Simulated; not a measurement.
# Sn4Sr2Cu2, PBE: a self-consistent calculation at fixed positions

Program: an electronic-structure code (development build), plane waves with its own PAW datasets. The cell is strained, with displaced atoms. It was generated, and needn't be a real material.

## Input

Lengths are in Å, energies in eV and positions fractional. Keys for the starting density, mixing and convergence are left out.

```yaml
crystal:
  lattice:
    - [4.647071, 0.13816, 0.047762]
    - [2.028018, -9.869534, 0.005213]
    - [-0.04724, -0.008632, -4.487487]
  atoms:
    - { symbol: Sn, position: [0.996583, 0.941916, 0.788463] }
    - { symbol: Sn, position: [0.941031, 0.107221, 0.207284] }
    - { symbol: Sr, position: [0.301247, 0.22287, 0.669217] }
    - { symbol: Sr, position: [0.60272, 0.790095, 0.269563] }
    - { symbol: Sn, position: [0.733236, 0.508931, 0.723666] }
    - { symbol: Sn, position: [0.237266, 0.525291, 0.221686] }
    - { symbol: Cu, position: [0.205809, 0.665077, 0.731252] }
    - { symbol: Cu, position: [0.808591, 0.336842, 0.224514] }
kpoints:
  mp_grid: { grid: [4, 2, 4], shift: [0.5, 0.5, 0.0] }
magnetization:
  spin_polarized: false
scf:
  occupations: { method: gaussian, width: 0.0657 }
  lower_state_search: "off"
hamiltonian:
  pseudopotentials: { kind: paw }
  xc: pbe
basis:
  ecutwfc: 420
```

## Result

- Free energy: -44437.4045 eV per cell, -5554.6756 eV per atom (its zero depends on the PAW datasets)
- Energy extrapolated to zero smearing: -44437.3992 eV per cell
- Valence electrons: 114
- k-points at the start of the run: 16
- Spin: not polarised

Electrons near each atom are the smooth valence density's integral over a sphere (radii in Å: Sn 1.40, Sr 1.40, Cu 1.40). The spheres may overlap, only waves up to 11 Å⁻¹ are summed, and the values aren't ionic charges.

| Atom | Electrons |
|---|---|
| Sn 1 | 12.38 |
| Sn 2 | 12.56 |
| Sr 3 | 8.07 |
| Sr 4 | 8.03 |
| Sn 5 | 12.24 |
| Sn 6 | 12.29 |
| Cu 7 | 18.50 |
| Cu 8 | 18.60 |

Long-wave Fourier components of the smooth valence density, as its integral over the cell times exp(-iG·r), in electrons:

| h k l | d, Å | Re | Im |
|---|---|---|---|
| 0 1 0 | 9.925 | -18.7 | -0.75 |
| 0 2 0 | 4.963 | 3.40 | -6.95 |
| 1 0 0 | 4.579 | 23.7 | 1.25 |
| 0 0 1 | 4.487 | 2.16 | -0.58 |
| 1 1 0 | 4.460 | 31.3 | -3.47 |
| 0 1 1 | 4.093 | -21.9 | -1.30 |
| 0 1 -1 | 4.084 | 28.3 | -3.21 |
| 1 -1 0 | 3.910 | -10.3 | 9.07 |
| 1 2 0 | 3.697 | -18.9 | 1.16 |
| 0 2 1 | 3.333 | 19.4 | 7.91 |
| 0 2 -1 | 3.323 | -9.78 | -1.80 |
| 0 3 0 | 3.308 | 8.15 | 5.61 |
| 1 0 -1 | 3.239 | -15.0 | 3.45 |
| 1 1 -1 | 3.194 | 22.0 | -0.43 |

This state isn't known to be the ground state.
